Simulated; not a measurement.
# Tl2K3Cl2O5, PBEsol: a self-consistent calculation at fixed positions

Program: an electronic-structure code (development build), plane waves with its own PAW datasets. The cell is a known structure type with other elements put in, then strained and with its atoms displaced. It was generated, and needn't be a real material.

## Input

Lengths are in Å, energies in eV and positions fractional. Keys for the starting density, mixing and convergence are left out.

```yaml
crystal:
  lattice:
    - [-0.044541, 4.338296, 0.053534]
    - [4.404307, -0.044541, 0.113549]
    - [1.848797, 1.990782, -12.818589]
  atoms:
    - { symbol: Tl, position: [0.546594, 0.629704, 0.826383] }
    - { symbol: Tl, position: [0.484153, 0.399138, 0.163705] }
    - { symbol: K, position: [0.955537, 0.044908, 0.013559] }
    - { symbol: K, position: [0.189131, 0.159591, 0.644365] }
    - { symbol: K, position: [0.845963, 0.850434, 0.328019] }
    - { symbol: Cl, position: [0.676211, 0.716364, 0.602092] }
    - { symbol: Cl, position: [0.232129, 0.203661, 0.430218] }
    - { symbol: O, position: [0.479412, 0.46212, 0.997642] }
    - { symbol: O, position: [0.560194, 0.081564, 0.834857] }
    - { symbol: O, position: [0.108447, 0.533489, 0.820881] }
    - { symbol: O, position: [0.503142, 0.85376, 0.186968] }
    - { symbol: O, position: [0.906622, 0.430925, 0.189219] }
kpoints:
  mp_grid: { grid: [4, 4, 2], shift: [0.0, 0.0, 0.5] }
magnetization:
  spin_polarized: false
scf:
  occupations: { method: fermi_dirac }
  lower_state_search: "off"
hamiltonian:
  pseudopotentials: { kind: paw }
  xc: pbesol
basis:
  ecutwfc: 420
```

## Result

- Free energy: -32059.8377 eV per cell, -2671.6531 eV per atom (its zero depends on the PAW datasets)
- Energy extrapolated to zero smearing: -32059.5997 eV per cell
- Valence electrons: 97
- k-points at the start of the run: 16
- Spin: not polarised

Electrons near each atom are the smooth valence density's integral over a sphere (radii in Å: Tl 1.40, K 1.40, Cl 1.28, O 0.95). The spheres may overlap, only waves up to 11 Å⁻¹ are summed, and the values aren't ionic charges.

| Atom | Electrons |
|---|---|
| Tl 1 | 11.50 |
| Tl 2 | 11.57 |
| K 3 | 7.83 |
| K 4 | 7.87 |
| K 5 | 7.87 |
| Cl 6 | 6.13 |
| Cl 7 | 6.13 |
| O 8 | 5.46 |
| O 9 | 5.46 |
| O 10 | 5.48 |
| O 11 | 5.48 |
| O 12 | 5.54 |

Long-wave Fourier components of the smooth valence density, as its integral over the cell times exp(-iG·r), in electrons:

| h k l | d, Å | Re | Im |
|---|---|---|---|
| 0 0 1 | 12.886 | 15.8 | -0.42 |
| 0 0 2 | 6.443 | -13.0 | -2.63 |
| 0 1 0 | 4.374 | -6.87 | -1.52 |
| 0 1 1 | 4.300 | -14.1 | -2.49 |
| 0 0 3 | 4.295 | -13.7 | 3.10 |
| 1 0 0 | 4.294 | -13.9 | 3.27 |
| 1 0 1 | 4.259 | -4.90 | 1.42 |
| 0 1 -1 | 4.001 | -6.74 | -0.53 |
| 1 0 -1 | 3.911 | -16.0 | 7.49 |
| 0 1 2 | 3.836 | -0.96 | -5.00 |
| 1 0 2 | 3.833 | 5.15 | -1.85 |
| 0 1 -2 | 3.435 | 14.2 | -10.0 |
| 1 0 -2 | 3.360 | 7.69 | -5.93 |
| 1 0 3 | 3.278 | 13.9 | -2.00 |

This state isn't known to be the ground state.
